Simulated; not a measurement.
# Mn3RhN, r2SCAN: a self-consistent calculation at fixed positions

Program: an electronic-structure code (development build), plane waves with its own PAW datasets. The cell is a known structure type with other elements put in, then strained and with its atoms displaced. It was generated, and needn't be a real material.

## Input

Lengths are in Å, energies in eV and positions fractional. Keys for the starting density, mixing and convergence are left out.

```yaml
crystal:
  lattice:
    - [3.982487, 0.00209, -0.001732]
    - [0.00209, 3.98893, -0.000258]
    - [-0.001732, -0.000258, 3.988901]
  atoms:
    - { symbol: Mn, position: [0.039766, 0.482691, 0.521365] }
    - { symbol: Mn, position: [0.543112, 0.9989, 0.505844] }
    - { symbol: Mn, position: [0.49354, 0.500443, 0.971467] }
    - { symbol: Rh, position: [0.005404, 0.977433, 0.984356] }
    - { symbol: "N", position: [0.512086, 0.5152, 0.466473] }
kpoints:
  mp_grid: { grid: [5, 5, 5], shift: [0.5, 0.5, 0.5] }
magnetization:
  spin_polarized: false
scf:
  occupations: { method: fermi_dirac }
  lower_state_search: "off"
hamiltonian:
  pseudopotentials: { kind: paw }
  xc: r2scan
basis:
  ecutwfc: 500
```

## Result

- Free energy: -18509.7645 eV per cell, -3701.9529 eV per atom (its zero depends on the PAW datasets)
- Energy extrapolated to zero smearing: -18509.6259 eV per cell
- Valence electrons: 67
- k-points at the start of the run: 63
- Spin: not polarised

Electrons near each atom are the smooth valence density's integral over a sphere (radii in Å: Mn 1.40, Rh 1.40, N 1.02). The spheres may overlap, only waves up to 11 Å⁻¹ are summed, and the values aren't ionic charges.

| Atom | Electrons |
|---|---|
| Mn 1 | 14.78 |
| Mn 2 | 14.73 |
| Mn 3 | 14.75 |
| Rh 4 | 16.12 |
| N 5 | 5.07 |

Long-wave Fourier components of the smooth valence density, as the integral over the cell of the density times exp(-iG·r), in electrons:

| h k l | d, Å | Re | Im |
|---|---|---|---|
| 0 1 0 | 3.989 | -2.98 | 1.02 |
| 0 0 1 | 3.989 | -2.98 | 4.68 |
| 1 0 0 | 3.982 | -2.86 | -0.41 |
| 0 1 -1 | 2.821 | 2.99 | 3.26 |
| 0 1 1 | 2.820 | 3.11 | 1.06 |
| 1 1 0 | 2.820 | 3.60 | 4.97 |
| 1 0 -1 | 2.820 | 2.93 | -2.01 |
| 1 0 1 | 2.817 | 3.73 | -0.36 |
| 1 -1 0 | 2.817 | 4.13 | 5.03 |
| 1 1 -1 | 2.303 | 30.9 | -2.14 |
| 1 1 1 | 2.302 | 29.9 | -1.46 |
| 1 -1 -1 | 2.301 | 30.2 | -6.79 |
| 1 -1 1 | 2.300 | 29.4 | -6.02 |
| 0 2 0 | 1.994 | 30.5 | 3.12 |

This state isn't known to be the ground state. Spin polarisation was switched off, and a magnetic state may lie much lower.
